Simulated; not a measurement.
# IrO6Ba2Sr, LDA with spin-orbit coupling: a self-consistent calculation at fixed positions

Program: an electronic-structure code (development build), plane waves with its own PAW datasets. The cell is strained, with displaced atoms. It was generated, and needn't be a real material.

## Input

Lengths are in Å, energies in eV and positions fractional. Keys for the starting density, mixing and convergence are left out.

```yaml
crystal:
  lattice:
    - [6.065815, -0.054856, 0.153218]
    - [2.941055, 5.346495, 0.013011]
    - [3.098889, 1.68771, 5.113626]
  atoms:
    - { symbol: Ir, position: [0.50723, 0.510881, 0.50199] }
    - { symbol: O, position: [0.729862, 0.708274, 0.291672] }
    - { symbol: O, position: [0.263798, 0.724914, 0.725858] }
    - { symbol: O, position: [0.723671, 0.280204, 0.723526] }
    - { symbol: O, position: [0.284513, 0.280455, 0.711931] }
    - { symbol: O, position: [0.279733, 0.72635, 0.275012] }
    - { symbol: O, position: [0.717755, 0.274811, 0.276819] }
    - { symbol: Ba, position: [0.238353, 0.270735, 0.239364] }
    - { symbol: Ba, position: [0.764295, 0.753262, 0.741707] }
    - { symbol: Sr, position: [0.01888, 0.996472, 0.005315] }
kpoints:
  mp_grid: { grid: [4, 4, 4], shift: [0.5, 0.0, 0.5] }
magnetization:
  noncollinear: true
  spin_orbit: true
scf:
  occupations: { method: gaussian, width: 0.0397 }
hamiltonian:
  pseudopotentials: { kind: paw_fr }
  xc: lda
basis:
  ecutwfc: 420
```

## Result

- Free energy: -30044.5919 eV per cell, -3004.4592 eV per atom (its zero depends on the PAW datasets)
- Energy extrapolated to zero smearing: -30044.5870 eV per cell
- Valence electrons: 83
- k-points at the start of the run: 32
- Spin: spinor wavefunctions, with every site's spin moment under 0.01 μB

Electrons near each atom are the smooth valence density's integral over a sphere (radii in Å: Ir 1.40, O 0.95, Ba 1.40, Sr 1.40). The spheres may overlap, only waves up to 11 Å⁻¹ are summed, and the values aren't ionic charges.

| Atom | Electrons |
|---|---|
| Ir 1 | 16.94 |
| O 2 | 5.73 |
| O 3 | 5.65 |
| O 4 | 5.59 |
| O 5 | 5.64 |
| O 6 | 5.59 |
| O 7 | 5.59 |
| Ba 8 | 7.29 |
| Ba 9 | 7.29 |
| Sr 10 | 8.26 |

Long-wave Fourier components of the smooth valence density, as its integral over the cell times exp(-iG·r), in electrons:

| h k l | d, Å | Re | Im |
|---|---|---|---|
| 0 1 0 | 5.105 | -13.0 | 1.01 |
| 0 0 1 | 5.053 | -12.4 | -0.03 |
| 1 1 1 | 4.976 | -11.9 | 0.64 |
| 1 0 0 | 4.954 | -10.6 | -0.28 |
| 1 0 1 | 4.473 | 19.0 | -2.36 |
| 0 1 1 | 4.330 | 19.0 | -0.74 |
| 1 1 0 | 4.251 | 19.3 | -0.71 |
| 0 1 -1 | 3.135 | 14.5 | -1.35 |
| 1 -1 0 | 3.118 | 13.7 | -1.31 |
| 1 1 2 | 3.104 | 13.6 | -2.38 |
| 1 2 1 | 3.049 | 13.3 | -4.11 |
| 2 1 1 | 3.030 | 12.9 | -1.18 |
| 1 0 -1 | 3.017 | 13.4 | -1.62 |
| 1 -1 1 | 2.708 | -3.42 | -0.45 |

This state isn't known to be the ground state.
